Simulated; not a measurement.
# Pr4Hg2Os10, PBE: a self-consistent calculation at fixed positions

Program: an electronic-structure code (development build), plane waves with its own PAW datasets. The cell is a known structure type with other elements put in, at an estimated volume. It was generated, and needn't be a real material.

## Input

Lengths are in Å, energies in eV and positions fractional. Keys for the starting density, mixing and convergence are left out.

```yaml
crystal:
  lattice:
    - [4.349698, 0.0, 0.0]
    - [2.174849, -8.103792, 0.0]
    - [0.0, 0.0, -8.891173]
  atoms:
    - { symbol: Pr, position: [0.79629, 0.40742, 0.75] }
    - { symbol: Pr, position: [0.20371, 0.59258, 0.25] }
    - { symbol: Pr, position: [0.0, 0.0, 0.0] }
    - { symbol: Pr, position: [0.0, 0.0, 0.5] }
    - { symbol: Hg, position: [0.44644, 0.10712, 0.75] }
    - { symbol: Hg, position: [0.55356, 0.89288, 0.25] }
    - { symbol: Os, position: [0.18528, 0.62944, 0.89095] }
    - { symbol: Os, position: [0.81472, 0.37056, 0.39095] }
    - { symbol: Os, position: [0.81472, 0.37056, 0.10905] }
    - { symbol: Os, position: [0.18528, 0.62944, 0.60905] }
    - { symbol: Os, position: [0.34219, 0.31562, 0.984] }
    - { symbol: Os, position: [0.65781, 0.68438, 0.484] }
    - { symbol: Os, position: [0.65781, 0.68438, 0.016] }
    - { symbol: Os, position: [0.34219, 0.31562, 0.516] }
    - { symbol: Os, position: [0.60777, 0.78446, 0.75] }
    - { symbol: Os, position: [0.39223, 0.21554, 0.25] }
kpoints:
  mp_grid: { grid: [4, 3, 2], shift: [0.0, 0.5, 0.5] }
magnetization:
  spin_polarized: false
scf:
  occupations: { method: fermi_dirac, width: 0.0137 }
  lower_state_search: "off"
hamiltonian:
  pseudopotentials: { kind: paw }
  xc: pbe
basis:
  ecutwfc: 420
```

## Result

- Free energy: -169204.8874 eV per cell, -10575.3055 eV per atom (its zero depends on the PAW datasets)
- Energy extrapolated to zero smearing: -169204.8645 eV per cell
- Valence electrons: 252
- k-points at the start of the run: 7
- Spin: not polarised

Electrons near each atom are the smooth valence density's integral over a sphere (radii in Å: Pr 1.40, Hg 1.40, Os 1.40). The spheres may overlap, only waves up to 11 Å⁻¹ are summed, and the values aren't ionic charges.

| Atom | Electrons |
|---|---|
| Pr 1 | 10.58 |
| Pr 2 | 10.58 |
| Pr 3 | 10.38 |
| Pr 4 | 10.38 |
| Hg 5 | 18.93 |
| Hg 6 | 18.93 |
| Os 7 | 15.12 |
| Os 8 | 15.12 |
| Os 9 | 15.12 |
| Os 10 | 15.12 |
| Os 11 | 15.11 |
| Os 12 | 15.11 |
| Os 13 | 15.11 |
| Os 14 | 15.11 |
| Os 15 | 14.98 |
| Os 16 | 14.98 |

Long-wave Fourier components of the smooth valence density, as its integral over the cell times exp(-iG·r), in electrons:

| h k l | d, Å | Re | Im |
|---|---|---|---|
| 0 1 0 | 8.104 | -24.9 | 0.00 |
| 0 1 1 | 5.989 | -13.9 | 0.00 |
| 0 1 -1 | 5.989 | 13.9 | 0.00 |
| 0 0 2 | 4.446 | 1.27 | 0.00 |
| 1 0 0 | 4.201 | -34.0 | 0.00 |
| 1 1 0 | 4.201 | -34.0 | 0.00 |
| 0 2 0 | 4.052 | -26.1 | 0.00 |
| 0 1 2 | 3.898 | -24.1 | 0.00 |
| 0 1 -2 | 3.898 | -24.1 | 0.00 |
| 1 0 1 | 3.798 | 11.0 | 0.00 |
| 1 0 -1 | 3.798 | -11.0 | 0.00 |
| 1 1 1 | 3.798 | -11.0 | 0.00 |
| 1 1 -1 | 3.798 | 11.0 | 0.00 |
| 0 2 1 | 3.687 | 29.9 | 0.00 |

This state isn't known to be the ground state.
